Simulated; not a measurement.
# BiCd, r2SCAN: a self-consistent calculation at fixed positions

Program: an electronic-structure code (development build), plane waves with its own PAW datasets. The cell is a known structure type with other elements put in, at an estimated volume. It was generated, and needn't be a real material.

## Input

Lengths are in Å, energies in eV and positions fractional. Keys for the starting density, mixing and convergence are left out.

```yaml
crystal:
  lattice:
    - [0.0, 3.134868, 3.134868]
    - [3.134868, 0.0, 3.134868]
    - [3.134868, 3.134868, 0.0]
  atoms:
    - { symbol: Bi, position: [0.0, 0.0, 0.0] }
    - { symbol: Cd, position: [0.5, 0.5, 0.5] }
kpoints:
  mp_grid: { grid: [5, 5, 5], shift: [0.0, 0.0, 0.0] }
magnetization:
  spin_polarized: false
scf:
  occupations: { method: cold, width: 0.116 }
  lower_state_search: "off"
hamiltonian:
  pseudopotentials: { kind: paw }
  xc: r2scan
basis:
  ecutwfc: 500
```

## Result

- Free energy: -20679.0452 eV per cell, -10339.5226 eV per atom (its zero depends on the PAW datasets)
- Energy extrapolated to zero smearing: -20679.0438 eV per cell
- Valence electrons: 35
- k-points at the start of the run: 10
- Spin: not polarised

Electrons near each atom are the smooth valence density's integral over a sphere (radii in Å: Bi 1.40, Cd 1.40). The spheres may overlap, only waves up to 11 Å⁻¹ are summed, and the values aren't ionic charges.

| Atom | Electrons |
|---|---|
| Bi 1 | 12.80 |
| Cd 2 | 18.65 |

Long-wave Fourier components of the smooth valence density, as its integral over the cell times exp(-iG·r), in electrons:

| h k l | d, Å | Re | Im |
|---|---|---|---|
| 0 0 1 | 3.620 | -5.58 | 0.00 |
| 0 1 0 | 3.620 | -5.58 | 0.00 |
| 1 0 0 | 3.620 | -5.58 | 0.00 |
| 1 1 1 | 3.620 | -5.58 | 0.00 |
| 0 1 1 | 3.135 | 22.0 | 0.00 |
| 1 0 1 | 3.135 | 22.0 | 0.00 |
| 1 1 0 | 3.135 | 22.0 | 0.00 |
| 1 2 1 | 2.217 | 15.6 | 0.00 |
| 2 1 1 | 2.217 | 15.6 | 0.00 |
| 0 1 -1 | 2.217 | 15.6 | 0.00 |
| 1 0 -1 | 2.217 | 15.6 | 0.00 |
| 1 1 2 | 2.217 | 15.6 | 0.00 |
| 1 -1 0 | 2.217 | 15.6 | 0.00 |
| 0 1 2 | 1.890 | -4.71 | 0.00 |

This state isn't known to be the ground state.
